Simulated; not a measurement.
# Au3Br3YSbPt, a composed functional: a self-consistent calculation at fixed positions

Program: an electronic-structure code (development build), plane waves with its own PAW datasets. The cell is a stack of two films. It was generated, and needn't be a real material.

## Input

Lengths are in Å, energies in eV and positions fractional. Keys for the starting density, mixing and convergence are left out.

```yaml
crystal:
  lattice:
    - [4.523504, 0.024079, -0.058841]
    - [2.282605, 3.936559, -0.030015]
    - [-0.190396, -0.00222, 14.689178]
  atoms:
    - { symbol: Au, position: [0.077537, 0.387321, 0.08781] }
    - { symbol: Au, position: [0.437678, 0.692014, 0.314901] }
    - { symbol: Au, position: [0.722645, 0.051607, 0.559337] }
    - { symbol: Br, position: [0.414697, 0.708795, 0.143163] }
    - { symbol: Br, position: [0.74698, 0.064944, 0.370623] }
    - { symbol: Br, position: [0.094981, 0.403199, 0.611944] }
    - { symbol: "Y", position: [0.930325, 0.756389, 0.928221] }
    - { symbol: Sb, position: [0.25372, 0.110025, 0.808311] }
    - { symbol: Pt, position: [0.644698, 0.413661, 0.848148] }
kpoints:
  mp_grid: { grid: [5, 5, 2], shift: [0.0, 0.0, 0.0] }
magnetization:
  spin_polarized: false
scf:
  occupations: { method: gaussian, width: 0.02 }
  lower_state_search: "off"
hamiltonian:
  pseudopotentials: { kind: paw }
  xc: { exchange: { rpw86: 0.68, rpbe: 0.32 }, correlation: pbe }
basis:
  ecutwfc: 420
```

## Result

- Free energy: -71030.5612 eV per cell, -7892.2846 eV per atom (its zero depends on the PAW datasets)
- Energy extrapolated to zero smearing: -71030.5607 eV per cell
- Valence electrons: 122
- k-points at the start of the run: 26
- Spin: not polarised

Electrons near each atom are the smooth valence density's integral over a sphere (radii in Å: Au 1.40, Br 1.40, Y 1.40, Sb 1.40, Pt 1.40). The spheres may overlap, only waves up to 11 Å⁻¹ are summed, and the values aren't ionic charges.

| Atom | Electrons |
|---|---|
| Au 1 | 17.77 |
| Au 2 | 17.74 |
| Au 3 | 17.68 |
| Br 4 | 6.11 |
| Br 5 | 6.05 |
| Br 6 | 6.05 |
| Y 7 | 8.94 |
| Sb 8 | 13.25 |
| Pt 9 | 17.15 |

Long-wave Fourier components of the smooth valence density, as its integral over the cell times exp(-iG·r), in electrons:

| h k l | d, Å | Re | Im |
|---|---|---|---|
| 0 0 1 | 14.685 | 10.4 | 6.74 |
| 0 0 2 | 7.343 | -1.64 | 11.5 |
| 0 0 3 | 4.895 | -14.7 | 9.17 |
| 1 1 0 | 3.937 | 1.15 | -5.16 |
| 0 1 0 | 3.924 | -6.04 | -7.51 |
| 1 0 0 | 3.900 | -5.43 | 4.34 |
| 1 1 -1 | 3.824 | -4.51 | -11.4 |
| 0 1 -1 | 3.791 | -44.3 | -13.4 |
| 0 1 1 | 3.791 | -2.41 | 5.45 |
| 1 0 -1 | 3.791 | 24.2 | -18.9 |
| 1 1 1 | 3.781 | -18.0 | -20.0 |
| 1 0 1 | 3.749 | 3.46 | -8.52 |
| 0 0 4 | 3.671 | -29.1 | -50.0 |
| 1 1 -2 | 3.502 | -24.6 | 1.91 |

This state isn't known to be the ground state.
